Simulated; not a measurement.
# Se4SbIn2, r2SCAN50: a self-consistent calculation at fixed positions

Program: an electronic-structure code (development build), plane waves with its own PAW datasets. The cell is a known structure type with other elements put in, at an estimated volume. It was generated, and needn't be a real material.

## Input

Lengths are in Å, energies in eV and positions fractional. Keys for the starting density, mixing and convergence are left out.

```yaml
crystal:
  lattice:
    - [0.0, 5.855065, 0.0]
    - [5.855065, 0.0, 0.0]
    - [2.927533, 2.927533, -5.993214]
  atoms:
    - { symbol: Se, position: [0.367, 0.407, 0.726] }
    - { symbol: Se, position: [0.593, 0.093, 0.274] }
    - { symbol: Se, position: [0.907, 0.867, 0.726] }
    - { symbol: Se, position: [0.133, 0.633, 0.274] }
    - { symbol: Sb, position: [0.0, 0.0, 0.0] }
    - { symbol: In, position: [0.75, 0.25, 0.5] }
    - { symbol: In, position: [0.5, 0.5, 0.0] }
kpoints:
  mp_grid: { grid: [2, 2, 2], shift: [0, 0, 0] }
magnetization:
  spin_polarized: false
scf:
  occupations: { method: fermi_dirac }
hamiltonian:
  pseudopotentials: { kind: paw }
  xc: r2scan50
basis:
  ecutwfc: 500
```

## Result

The hybrid ran on the mesh above. Its free energy and density were then corrected to a 4×4×3 mesh, by adding the change that an r2SCAN run showed between the two meshes.

- Free energy: -39630.0690 eV per cell, -5661.4384 eV per atom (its zero depends on the PAW datasets)
- Valence electrons: 105
- k-points at the start of the run: 4
- Spin: not polarised

Electrons near each atom are the smooth valence density's integral over a sphere (radii in Å: Se 1.40, Sb 1.40, In 1.40). The spheres may overlap, only waves up to 11 Å⁻¹ are summed, and the values aren't ionic charges.

| Atom | Electrons |
|---|---|
| Se 1 | 15.07 |
| Se 2 | 15.07 |
| Se 3 | 15.07 |
| Se 4 | 15.07 |
| Sb 5 | 13.02 |
| In 6 | 11.47 |
| In 7 | 11.38 |

Long-wave Fourier components of the smooth valence density, as its integral over the cell times exp(-iG·r), in electrons:

| h k l | d, Å | Re | Im |
|---|---|---|---|
| 0 0 1 | 5.993 | 3.94 | 0.00 |
| 0 1 0 | 5.261 | 1.65 | -5.12 |
| 1 0 0 | 5.261 | 1.65 | 5.12 |
| 0 1 1 | 5.261 | 1.65 | 5.12 |
| 1 0 1 | 5.261 | 1.65 | -5.12 |
| 1 -1 0 | 4.140 | 9.94 | 0.00 |
| 1 1 1 | 4.140 | 9.94 | 0.00 |
| 1 1 0 | 3.406 | 26.4 | 45.9 |
| 1 -1 1 | 3.406 | 26.4 | 45.9 |
| 1 -1 -1 | 3.406 | 26.4 | -45.9 |
| 1 1 2 | 3.406 | 26.4 | -45.9 |
| 0 1 2 | 3.300 | 1.40 | -11.1 |
| 0 1 -1 | 3.300 | 1.41 | 11.1 |
| 1 0 2 | 3.300 | 1.40 | 11.1 |

This state isn't known to be the ground state.
